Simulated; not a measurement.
# H2S, LC-ωPBE: a self-consistent calculation at fixed positions

Program: an electronic-structure code (development build), plane waves with its own PAW datasets. The cell is strained, with displaced atoms. It was generated, and needn't be a real material.

## Input

Lengths are in Å, energies in eV and positions fractional. Keys for the starting density, mixing and convergence are left out.

```yaml
crystal:
  lattice:
    - [-0.048592, 2.803893, 2.844584]
    - [2.763368, -0.029248, 2.82524]
    - [2.816503, 2.837684, -0.082383]
  atoms:
    - { symbol: H, position: [0.210744, 0.263965, 0.268917] }
    - { symbol: H, position: [0.793944, 0.779259, 0.717795] }
    - { symbol: S, position: [0.032824, 0.962294, 0.989702] }
kpoints:
  mp_grid: { grid: [3, 3, 3], shift: [0, 0, 0] }
magnetization:
  spin_polarized: false
scf:
  occupations: { method: fermi_dirac, width: 0.0194 }
hamiltonian:
  pseudopotentials: { kind: paw }
  xc: lc_wpbe
basis:
  ecutwfc: 420
```

## Result

The hybrid ran on the mesh above. Its free energy and density were then corrected to a 6×6×5 mesh, by adding the change that a PBE run showed between the two meshes.

- Free energy: -929.8552 eV per cell, -309.9517 eV per atom (its zero depends on the PAW datasets)
- Valence electrons: 8
- k-points at the start of the run: 14
- Spin: not polarised

Electrons near each atom are the smooth valence density's integral over a sphere (radii in Å: H 0.66, S 1.32). The spheres may overlap, only waves up to 11 Å⁻¹ are summed, and the values aren't ionic charges.

| Atom | Electrons |
|---|---|
| H 1 | 0.32 |
| H 2 | 0.31 |
| S 3 | 4.93 |

Long-wave Fourier components of the smooth valence density, as the integral over the cell of the density times exp(-iG·r), in electrons:

| h k l | d, Å | Re | Im |
|---|---|---|---|
| 0 0 1 | 3.346 | 2.87 | 0.18 |
| 1 0 0 | 3.294 | 3.09 | -0.60 |
| 0 1 0 | 3.264 | 2.85 | 0.70 |
| 1 1 1 | 3.220 | 2.70 | 0.33 |
| 1 1 0 | 2.874 | 1.57 | 0.29 |
| 1 0 1 | 2.835 | 1.48 | -0.36 |
| 0 1 1 | 2.813 | 1.29 | 0.83 |
| 1 0 -1 | 2.047 | 1.13 | -0.21 |
| 0 1 -1 | 2.041 | 1.28 | -0.04 |
| 1 1 2 | 1.998 | 1.19 | 0.00 |
| 2 1 1 | 1.996 | 1.10 | -0.20 |
| 1 -1 0 | 1.996 | 1.06 | -0.17 |
| 1 2 1 | 1.975 | 1.09 | 0.01 |
| 1 1 -1 | 1.756 | 0.44 | -0.05 |

This state isn't known to be the ground state.
